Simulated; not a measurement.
# H6MoMg2, BLYP: a self-consistent calculation at fixed positions

Program: an electronic-structure code (development build), plane waves with its own PAW datasets. The cell is a known structure type with other elements put in, then strained and with its atoms displaced. It was generated, and needn't be a real material.

## Input

Lengths are in Å, energies in eV and positions fractional. Keys for the starting density, mixing and convergence are left out.

```yaml
crystal:
  lattice:
    - [0.005378, 3.358664, 3.358683]
    - [3.370674, -0.0144, 3.37846]
    - [3.374501, 3.382269, -0.018227]
  atoms:
    - { symbol: H, position: [0.770028, 0.231068, 0.253638] }
    - { symbol: H, position: [0.206783, 0.78681, 0.228581] }
    - { symbol: H, position: [0.271744, 0.759344, 0.76774] }
    - { symbol: H, position: [0.734455, 0.270747, 0.759833] }
    - { symbol: H, position: [0.300186, 0.28429, 0.754599] }
    - { symbol: H, position: [0.709118, 0.773229, 0.300787] }
    - { symbol: Mo, position: [0.967557, 0.996342, 0.056807] }
    - { symbol: Mg, position: [0.225636, 0.278805, 0.229133] }
    - { symbol: Mg, position: [0.753097, 0.710589, 0.711871] }
kpoints:
  mp_grid: { grid: [5, 5, 5], shift: [0.0, 0.0, 0.5] }
magnetization:
  spin_polarized: false
scf:
  occupations: { method: fermi_dirac }
  lower_state_search: "off"
hamiltonian:
  pseudopotentials: { kind: paw }
  xc: blyp
basis:
  ecutwfc: 420
```

## Result

- Free energy: -8914.4320 eV per cell, -990.4924 eV per atom (its zero depends on the PAW datasets)
- Energy extrapolated to zero smearing: -8914.3369 eV per cell
- Valence electrons: 40
- k-points at the start of the run: 63
- Spin: not polarised

Electrons near each atom are the smooth valence density's integral over a sphere (radii in Å: H 0.66, Mo 1.40, Mg 1.40). The spheres may overlap, only waves up to 11 Å⁻¹ are summed, and the values aren't ionic charges.

| Atom | Electrons |
|---|---|
| H 1 | 0.88 |
| H 2 | 0.94 |
| H 3 | 0.71 |
| H 4 | 0.71 |
| H 5 | 0.63 |
| H 6 | 0.78 |
| Mo 7 | 13.67 |
| Mg 8 | 8.96 |
| Mg 9 | 9.08 |

Long-wave Fourier components of the smooth valence density, as its integral over the cell times exp(-iG·r), in electrons:

| h k l | d, Å | Re | Im |
|---|---|---|---|
| 0 0 1 | 3.915 | 8.25 | -3.58 |
| 0 1 0 | 3.909 | 6.53 | 0.12 |
| 1 1 1 | 3.887 | 12.6 | -0.42 |
| 1 0 0 | 3.878 | 10.5 | 2.10 |
| 1 1 0 | 3.377 | -4.46 | 0.64 |
| 1 0 1 | 3.377 | -4.30 | -6.10 |
| 0 1 1 | 3.370 | -4.32 | -6.79 |
| 0 1 -1 | 2.402 | 16.6 | 0.59 |
| 1 1 2 | 2.389 | 14.8 | 2.50 |
| 1 2 1 | 2.386 | 15.9 | 3.75 |
| 1 0 -1 | 2.385 | 16.3 | 1.64 |
| 1 -1 0 | 2.382 | 16.5 | 1.41 |
| 2 1 1 | 2.375 | 16.6 | 4.62 |
| 1 0 2 | 2.044 | 3.93 | -2.26 |

This state isn't known to be the ground state.
